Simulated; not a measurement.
# Cu11Sb3, PBE: a self-consistent calculation at fixed positions

Program: an electronic-structure code (development build), plane waves with its own PAW datasets. The cell is a slab in vacuum. It was generated, and needn't be a real material.

## Input

Lengths are in Å, energies in eV and positions fractional. Keys for the starting density, mixing and convergence are left out.

```yaml
crystal:
  lattice:
    - [4.226972, 0.0, 0.0]
    - [0.469978, -9.393039, 0.0]
    - [0.0, 0.0, 14.186451]
  atoms:
    - { symbol: Cu, position: [0.538322, 0.219184, 0.188022], spin: 1.0 }
    - { symbol: Cu, position: [0.53089, 0.933603, 0.236311], spin: 1.0 }
    - { symbol: Cu, position: [0.029082, 0.059067, 0.165628], spin: 1.0 }
    - { symbol: Cu, position: [0.535244, 0.495032, 0.147557], spin: 1.0 }
    - { symbol: Cu, position: [0.563307, 0.668617, 0.284379], spin: 1.0 }
    - { symbol: Sb, position: [0.024467, 0.358932, 0.108526] }
    - { symbol: Sb, position: [0.039777, 0.756339, 0.205907] }
    - { symbol: Cu, position: [0.05001, 0.245239, 0.298967], spin: 1.0 }
    - { symbol: Cu, position: [0.002345, 0.866274, 0.02883], spin: 1.0 }
    - { symbol: Cu, position: [0.043835, 0.517685, 0.249782], spin: 1.0 }
    - { symbol: Cu, position: [0.015778, 0.59856, 0.076014], spin: 1.0 }
    - { symbol: Sb, position: [0.509764, 0.017969, 0.057122] }
    - { symbol: Cu, position: [0.496722, 0.292848, 0.01392], spin: 1.0 }
    - { symbol: Cu, position: [0.517534, 0.752483, 0.104134], spin: 1.0 }
kpoints:
  mp_grid: { grid: [4, 2, 1], shift: [0.5, 0.5, 0.0] }
magnetization:
  spin_polarized: true
scf:
  occupations: { method: cold, width: 0.0698 }
hamiltonian:
  pseudopotentials: { kind: paw }
  xc: pbe
basis:
  ecutwfc: 420
```

## Result

- Free energy: -92321.5380 eV per cell, -6594.3956 eV per atom (its zero depends on the PAW datasets)
- Energy extrapolated to zero smearing: -92321.5354 eV per cell
- Valence electrons: 254
- k-points at the start of the run: 4
- Spin: collinear, with every site's spin moment under 0.01 μB

Electrons near each atom are the smooth valence density's integral over a sphere (radii in Å: Cu 1.40, Sb 1.40). The spheres may overlap, only waves up to 11 Å⁻¹ are summed, and the values aren't ionic charges.

| Atom | Electrons |
|---|---|
| Cu 1 | 18.64 |
| Cu 2 | 18.53 |
| Cu 3 | 18.67 |
| Cu 4 | 18.91 |
| Cu 5 | 18.61 |
| Sb 6 | 13.52 |
| Sb 7 | 13.53 |
| Cu 8 | 18.18 |
| Cu 9 | 18.58 |
| Cu 10 | 18.85 |
| Cu 11 | 18.99 |
| Sb 12 | 13.35 |
| Cu 13 | 18.45 |
| Cu 14 | 18.93 |

Long-wave Fourier components of the smooth valence density, as its integral over the cell times exp(-iG·r), in electrons:

| h k l | d, Å | Re | Im |
|---|---|---|---|
| 0 0 1 | 14.187 | 117 | -175 |
| 0 1 0 | 9.393 | -9.33 | 8.46 |
| 0 1 1 | 7.832 | 10.0 | 17.4 |
| 0 1 -1 | 7.832 | -5.08 | -5.36 |
| 0 0 2 | 7.093 | -42.3 | -101 |
| 0 1 2 | 5.660 | 18.8 | 0.78 |
| 0 1 -2 | 5.660 | -0.70 | -2.37 |
| 0 0 3 | 4.729 | -10.9 | -1.16 |
| 0 2 0 | 4.697 | -14.4 | -3.72 |
| 0 2 1 | 4.458 | -17.8 | 19.6 |
| 0 2 -1 | 4.458 | 16.4 | 9.60 |
| 0 1 3 | 4.224 | 7.13 | 4.51 |
| 0 1 -3 | 4.224 | -6.49 | -3.70 |
| 1 0 0 | 4.222 | -5.01 | 0.39 |

This state isn't known to be the ground state.
